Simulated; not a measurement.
# In2Rb4Pd7, PBE: a self-consistent calculation at fixed positions

Program: an electronic-structure code (development build), plane waves with its own PAW datasets. The cell is a known structure type with other elements put in, at an estimated volume. It was generated, and needn't be a real material.

## Input

Lengths are in Å, energies in eV and positions fractional. Keys for the starting density, mixing and convergence are left out.

```yaml
crystal:
  lattice:
    - [6.587185, 0.0, 0.0]
    - [-3.293592, 5.70467, 0.0]
    - [-3.293592, 1.901557, 9.391818]
  atoms:
    - { symbol: In, position: [0.4507, 0.5493, 0.3521] }
    - { symbol: In, position: [0.5493, 0.4507, 0.6479] }
    - { symbol: Rb, position: [0.8122, 0.1878, 0.4366] }
    - { symbol: Rb, position: [0.1878, 0.8122, 0.5634] }
    - { symbol: Pd, position: [0.0, 0.0, 0.0] }
    - { symbol: Pd, position: [0.7867, 0.2133, 0.7688] }
    - { symbol: Pd, position: [0.7867, 0.8046, 0.7688] }
    - { symbol: Pd, position: [0.1954, 0.2133, 0.7688] }
    - { symbol: Pd, position: [0.2133, 0.7867, 0.2312] }
    - { symbol: Pd, position: [0.8046, 0.7867, 0.2312] }
    - { symbol: Pd, position: [0.2133, 0.1954, 0.2312] }
    - { symbol: Rb, position: [0.6848, 0.3152, 0.0544] }
    - { symbol: Rb, position: [0.3152, 0.6848, 0.9456] }
kpoints:
  mp_grid: { grid: [3, 3, 2], shift: [0.0, 0.0, 0.0] }
magnetization:
  spin_polarized: false
scf:
  occupations: { method: methfessel_paxton, width: 0.0576 }
  lower_state_search: "off"
hamiltonian:
  pseudopotentials: { kind: paw }
  xc: pbe
basis:
  ecutwfc: 420
```

## Result

- Free energy: -73075.0575 eV per cell, -5621.1583 eV per atom (its zero depends on the PAW datasets)
- Energy extrapolated to zero smearing: -73075.0577 eV per cell
- Valence electrons: 188
- k-points at the start of the run: 8
- Spin: not polarised

Electrons near each atom are the smooth valence density's integral over a sphere (radii in Å: In 1.40, Rb 1.40, Pd 1.40). The spheres may overlap, only waves up to 11 Å⁻¹ are summed, and the values aren't ionic charges.

| Atom | Electrons |
|---|---|
| In 1 | 11.69 |
| In 2 | 11.69 |
| Rb 3 | 7.47 |
| Rb 4 | 7.47 |
| Pd 5 | 17.28 |
| Pd 6 | 17.26 |
| Pd 7 | 17.26 |
| Pd 8 | 17.26 |
| Pd 9 | 17.26 |
| Pd 10 | 17.26 |
| Pd 11 | 17.26 |
| Rb 12 | 7.47 |
| Rb 13 | 7.47 |

Long-wave Fourier components of the smooth valence density, as its integral over the cell times exp(-iG·r), in electrons:

| h k l | d, Å | Re | Im |
|---|---|---|---|
| 0 0 1 | 9.392 | 15.2 | 0.00 |
| 1 0 0 | 5.591 | 20.0 | 0.00 |
| 0 1 0 | 5.591 | 20.0 | 0.00 |
| 1 -1 -1 | 5.591 | 20.0 | 0.00 |
| 1 0 -1 | 5.288 | 48.1 | 0.00 |
| 1 -1 0 | 5.288 | 48.2 | 0.00 |
| 0 1 1 | 5.288 | 48.1 | 0.00 |
| 0 0 2 | 4.696 | -59.8 | 0.00 |
| 0 1 -1 | 4.433 | -6.25 | 0.00 |
| 1 0 1 | 4.433 | -6.25 | 0.00 |
| 1 -1 -2 | 4.433 | -6.25 | 0.00 |
| 1 0 -2 | 4.009 | -1.00 | 0.00 |
| 1 -1 1 | 4.009 | -1.02 | 0.00 |
| 0 1 2 | 4.009 | -1.00 | 0.00 |

This state isn't known to be the ground state.
